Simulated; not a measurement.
# F6KVCs2, a composed functional: a self-consistent calculation at fixed positions

Program: an electronic-structure code (development build), plane waves with its own PAW datasets. The cell is strained, with displaced atoms. It was generated, and needn't be a real material.

## Input

Lengths are in Å, energies in eV and positions fractional. Keys for the starting density, mixing and convergence are left out.

```yaml
crystal:
  lattice:
    - [-0.064901, 4.435986, 4.426458]
    - [4.40263, -0.011734, 4.37329]
    - [4.444926, 4.425114, -0.05403]
  atoms:
    - { symbol: F, position: [0.796422, 0.209291, 0.20033] }
    - { symbol: F, position: [0.22037, 0.795574, 0.210227] }
    - { symbol: F, position: [0.220642, 0.783491, 0.770448] }
    - { symbol: F, position: [0.762987, 0.231289, 0.803567] }
    - { symbol: F, position: [0.211264, 0.218931, 0.78236] }
    - { symbol: F, position: [0.777839, 0.781734, 0.214966] }
    - { symbol: K, position: [0.479767, 0.52938, 0.489079] }
    - { symbol: V, position: [0.031769, 0.966588, 0.011464] }
    - { symbol: Cs, position: [0.229685, 0.253204, 0.243041] }
    - { symbol: Cs, position: [0.760911, 0.754519, 0.746036] }
kpoints:
  mp_grid: { grid: [4, 4, 4], shift: [0.0, 0.0, 0.0] }
magnetization:
  spin_polarized: false
scf:
  occupations: { method: fermi_dirac }
  lower_state_search: "off"
hamiltonian:
  pseudopotentials: { kind: paw }
  xc: { exchange: pbe, correlation: lyp }
basis:
  ecutwfc: 420
```

## Result

- Free energy: -20651.9907 eV per cell, -2065.1991 eV per atom (its zero depends on the PAW datasets)
- Energy extrapolated to zero smearing: -20651.8051 eV per cell
- Valence electrons: 82
- k-points at the start of the run: 36
- Spin: not polarised

Electrons near each atom are the smooth valence density's integral over a sphere (radii in Å: F 0.96, K 1.40, V 1.40, Cs 1.40). The spheres may overlap, only waves up to 11 Å⁻¹ are summed, and the values aren't ionic charges.

| Atom | Electrons |
|---|---|
| F 1 | 6.72 |
| F 2 | 6.81 |
| F 3 | 6.74 |
| F 4 | 6.69 |
| F 5 | 6.72 |
| F 6 | 6.72 |
| K 7 | 7.94 |
| V 8 | 13.45 |
| Cs 9 | 6.70 |
| Cs 10 | 6.70 |

Long-wave Fourier components of the smooth valence density, as its integral over the cell times exp(-iG·r), in electrons:

| h k l | d, Å | Re | Im |
|---|---|---|---|
| 1 0 0 | 5.176 | 12.2 | -2.80 |
| 0 0 1 | 5.159 | 13.1 | -1.04 |
| 0 1 0 | 5.094 | 11.7 | 3.19 |
| 1 1 1 | 5.076 | 10.5 | -0.64 |
| 0 1 1 | 4.455 | 20.1 | -2.35 |
| 1 0 1 | 4.436 | 19.7 | -1.14 |
| 1 1 0 | 4.426 | 20.0 | -1.50 |
| 1 0 -1 | 3.179 | 11.2 | 1.49 |
| 1 -1 0 | 3.152 | 10.0 | -1.68 |
| 1 1 2 | 3.136 | 11.5 | -0.06 |
| 0 1 -1 | 3.134 | 10.7 | 0.38 |
| 2 1 1 | 3.133 | 10.1 | -1.47 |
| 1 2 1 | 3.103 | 10.4 | -2.61 |
| 1 -1 -1 | 2.706 | -1.45 | -2.40 |

This state isn't known to be the ground state.
